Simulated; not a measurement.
# F6KRb2Bi, PBE: a self-consistent calculation at fixed positions

Program: an electronic-structure code (development build), plane waves with its own PAW datasets. The cell is strained, with displaced atoms. It was generated, and needn't be a real material.

## Input

Lengths are in Å, energies in eV and positions fractional. Keys for the starting density, mixing and convergence are left out.

```yaml
crystal:
  lattice:
    - [0.010486, 4.714754, 4.605912]
    - [4.553846, -0.04626, 4.662659]
    - [4.612245, 4.8299, -0.10466]
  atoms:
    - { symbol: F, position: [0.761476, 0.261226, 0.24306] }
    - { symbol: F, position: [0.243388, 0.75931, 0.22838] }
    - { symbol: F, position: [0.210651, 0.798818, 0.758019] }
    - { symbol: F, position: [0.761281, 0.256618, 0.746769] }
    - { symbol: F, position: [0.249058, 0.246139, 0.750638] }
    - { symbol: F, position: [0.781913, 0.761063, 0.183423] }
    - { symbol: K, position: [0.481212, 0.505267, 0.512479] }
    - { symbol: Rb, position: [0.254805, 0.252894, 0.252051] }
    - { symbol: Rb, position: [0.718335, 0.755796, 0.747502] }
    - { symbol: Bi, position: [0.010776, 0.993087, 0.008015] }
kpoints:
  mp_grid: { grid: [4, 4, 3], shift: [0.0, 0.0, 0.0] }
magnetization:
  spin_polarized: false
scf:
  occupations: { method: fermi_dirac }
  lower_state_search: "off"
hamiltonian:
  pseudopotentials: { kind: paw }
  xc: pbe
basis:
  ecutwfc: 420
```

## Result

- Free energy: -25328.1751 eV per cell, -2532.8175 eV per atom (its zero depends on the PAW datasets)
- Energy extrapolated to zero smearing: -25328.1751 eV per cell
- Valence electrons: 84
- k-points at the start of the run: 26
- Spin: not polarised

Electrons near each atom are the smooth valence density's integral over a sphere (radii in Å: F 0.96, K 1.40, Rb 1.40, Bi 1.40). The spheres may overlap, only waves up to 11 Å⁻¹ are summed, and the values aren't ionic charges.

| Atom | Electrons |
|---|---|
| F 1 | 6.69 |
| F 2 | 6.70 |
| F 3 | 6.74 |
| F 4 | 6.66 |
| F 5 | 6.69 |
| F 6 | 6.69 |
| K 7 | 8.00 |
| Rb 8 | 7.43 |
| Rb 9 | 7.43 |
| Bi 10 | 12.77 |

Long-wave Fourier components of the smooth valence density, as its integral over the cell times exp(-iG·r), in electrons:

| h k l | d, Å | Re | Im |
|---|---|---|---|
| 0 0 1 | 5.514 | 8.40 | 0.63 |
| 0 1 0 | 5.422 | 6.77 | 0.25 |
| 1 1 1 | 5.355 | 6.57 | -0.91 |
| 1 0 0 | 5.341 | 7.09 | -1.59 |
| 1 0 1 | 4.793 | 18.3 | -0.38 |
| 1 1 0 | 4.684 | 18.5 | -1.04 |
| 0 1 1 | 4.577 | 18.2 | 4.61 |
| 0 1 -1 | 3.408 | 12.8 | 2.72 |
| 1 1 2 | 3.334 | 11.2 | 2.52 |
| 2 1 1 | 3.295 | 11.3 | 0.69 |
| 1 0 -1 | 3.290 | 12.9 | 2.95 |
| 1 -1 0 | 3.287 | 12.3 | -3.35 |
| 1 2 1 | 3.258 | 12.1 | 1.95 |
| 1 0 2 | 2.914 | 4.42 | -0.28 |

This state isn't known to be the ground state.
